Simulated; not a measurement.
# Mn2V2O7, PBE +U: a self-consistent calculation at fixed positions

Program: an electronic-structure code (development build), plane waves with its own PAW datasets. The cell matches entry 9009314 of the Crystallography Open Database, at 0.962 times its volume per atom.

## Input

Lengths are in Å, energies in eV and positions fractional. Keys for the starting density, mixing and convergence are left out.

```yaml
crystal:
  lattice:
    - [3.31601297, 4.30306847, 0.0]
    - [3.31601297, -4.30306847, 0.0]
    - [1.15260445, 0.0, -4.76428002]
  atoms:
    - { symbol: Mn, position: [0.311, 0.689, 0.5], spin: 4.5 }
    - { symbol: Mn, position: [0.689, 0.311, 0.5], spin: -4.5 }
    - { symbol: V, position: [0.239, 0.239, 0.097], spin: 2.0 }
    - { symbol: V, position: [0.761, 0.761, 0.903], spin: -2.0 }
    - { symbol: O, position: [0.0, 0.0, 0.0] }
    - { symbol: O, position: [0.41, 0.41, 0.781] }
    - { symbol: O, position: [0.59, 0.59, 0.219] }
    - { symbol: O, position: [0.392, 0.07, 0.286] }
    - { symbol: O, position: [0.93, 0.608, 0.714] }
    - { symbol: O, position: [0.608, 0.93, 0.714] }
    - { symbol: O, position: [0.07, 0.392, 0.286] }
kpoints:
  mp_grid: { grid: [4, 4, 4], shift: [0.0, 0.0, 0.5] }
magnetization:
  spin_polarized: true
scf:
  occupations: { method: methfessel_paxton, width: 0.0152 }
  lower_state_search: "off"
hamiltonian:
  pseudopotentials: { kind: paw }
  xc: pbe
  hubbard:
    projectors: all-electron-ortho-atomic
    sites: [{ species: Mn, l: d, u_eff: 1.48 }]
basis:
  ecutwfc: 420
```

## Result

- Free energy: -17599.0591 eV per cell, -1599.9145 eV per atom (its zero depends on the PAW datasets)
- Energy extrapolated to zero smearing: -17599.0591 eV per cell
- Valence electrons: 98
- k-points at the start of the run: 32
- Spin: collinear
- Total spin moment of the cell: about 0.0 μB

Electrons near each atom are the smooth valence density's integral over a sphere (radii in Å: Mn 1.40, V 1.40, O 0.95). The spheres may overlap, only waves up to 11 Å⁻¹ are summed, and the values aren't ionic charges. The spin moments are the program's own, from other spheres that don't overlap.

| Atom | Electrons | Spin moment, μB |
|---|---|---|
| Mn 1 | 14.16 | 4.03 |
| Mn 2 | 14.16 | -4.03 |
| V 3 | 15.10 | 0.00 |
| V 4 | 15.10 | 0.00 |
| O 5 | 5.78 | 0.00 |
| O 6 | 5.80 | 0.00 |
| O 7 | 5.80 | 0.00 |
| O 8 | 5.78 | -0.01 |
| O 9 | 5.78 | -0.01 |
| O 10 | 5.78 | 0.01 |
| O 11 | 5.78 | 0.01 |

Long-wave Fourier components of the smooth valence density, as its integral over the cell times exp(-iG·r), in electrons:

| h k l | d, Å | Re | Im |
|---|---|---|---|
| 0 1 0 | 5.159 | -10.5 | 0.00 |
| 1 0 0 | 5.159 | -10.5 | 0.00 |
| 0 0 1 | 4.764 | -5.32 | 0.00 |
| 1 -1 0 | 4.303 | 9.11 | 0.00 |
| 0 1 1 | 3.883 | -3.03 | 0.00 |
| 1 0 1 | 3.883 | -3.03 | 0.00 |
| 1 1 0 | 3.223 | -5.22 | 0.00 |
| 0 1 -1 | 3.212 | 26.3 | 0.00 |
| 1 0 -1 | 3.212 | 26.3 | 0.00 |
| 1 -1 1 | 3.193 | 37.5 | 0.00 |
| 1 -1 -1 | 3.193 | 37.5 | 0.00 |
| 1 1 1 | 3.019 | -38.3 | 0.00 |
| 1 -2 0 | 2.621 | 13.6 | 0.00 |
| 2 -1 0 | 2.621 | 13.6 | 0.00 |

This state isn't known to be the ground state.
